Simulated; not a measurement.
# Ag5Cs, a composed functional: a self-consistent calculation at fixed positions

Program: an electronic-structure code (development build), plane waves with its own PAW datasets. The cell is a known structure type with other elements put in, then strained and with its atoms displaced. It was generated, and needn't be a real material.

## Input

Lengths are in Å, energies in eV and positions fractional. Keys for the starting density, mixing and convergence are left out.

```yaml
crystal:
  lattice:
    - [3.017827, 5.09453, -0.03412]
    - [-2.844229, 4.994303, 0.0235]
    - [-0.045613, -0.004854, 4.724688]
  atoms:
    - { symbol: Ag, position: [0.522296, 0.542535, 0.458587] }
    - { symbol: Ag, position: [0.551298, 0.99377, 0.551422] }
    - { symbol: Ag, position: [0.079584, 0.4795, 0.507299] }
    - { symbol: Ag, position: [0.340842, 0.342668, 0.004162] }
    - { symbol: Ag, position: [0.700338, 0.61053, 0.968003] }
    - { symbol: Cs, position: [0.0003, 0.011416, 0.997039] }
kpoints:
  mp_grid: { grid: [2, 2, 2], shift: [0, 0, 0] }
magnetization:
  spin_polarized: false
scf:
  occupations: { method: fermi_dirac }
hamiltonian:
  pseudopotentials: { kind: paw }
  xc: { exchange: pbe, correlation: pbe, exx: { coeff: 0.319 } }
basis:
  ecutwfc: 420
```

## Result

The hybrid ran on the mesh above. Its free energy and density were then corrected to a 4×4×4 mesh, by adding the change that a PBE run showed between the two meshes.

- Free energy: -43644.3351 eV per cell, -7274.0558 eV per atom (its zero depends on the PAW datasets)
- Valence electrons: 104
- k-points at the start of the run: 8
- Spin: not polarised

Electrons near each atom are the smooth valence density's integral over a sphere (radii in Å: Ag 1.40, Cs 1.40). The spheres may overlap, only waves up to 11 Å⁻¹ are summed, and the values aren't ionic charges.

| Atom | Electrons |
|---|---|
| Ag 1 | 18.11 |
| Ag 2 | 18.07 |
| Ag 3 | 18.08 |
| Ag 4 | 18.09 |
| Ag 5 | 18.11 |
| Cs 6 | 6.73 |

Long-wave Fourier components of the smooth valence density, as its integral over the cell times exp(-iG·r), in electrons:

| h k l | d, Å | Re | Im |
|---|---|---|---|
| 1 0 0 | 5.143 | -25.4 | 1.41 |
| 1 1 0 | 5.042 | -22.8 | 3.35 |
| 0 1 0 | 4.992 | -31.3 | -0.73 |
| 0 0 1 | 4.724 | -9.34 | 4.57 |
| 1 0 -1 | 3.510 | 9.49 | 2.55 |
| 0 1 1 | 3.459 | -1.87 | -0.06 |
| 1 1 -1 | 3.450 | 6.37 | 5.32 |
| 1 0 1 | 3.449 | 2.25 | 1.19 |
| 1 1 1 | 3.445 | 6.42 | -12.5 |
| 0 1 -1 | 3.405 | 0.49 | -10.7 |
| 2 1 0 | 2.960 | 19.4 | 5.86 |
| 1 -1 0 | 2.929 | 16.5 | 6.97 |
| 1 2 0 | 2.873 | 16.0 | 11.1 |
| 2 0 0 | 2.571 | 13.9 | -15.5 |

This state isn't known to be the ground state.
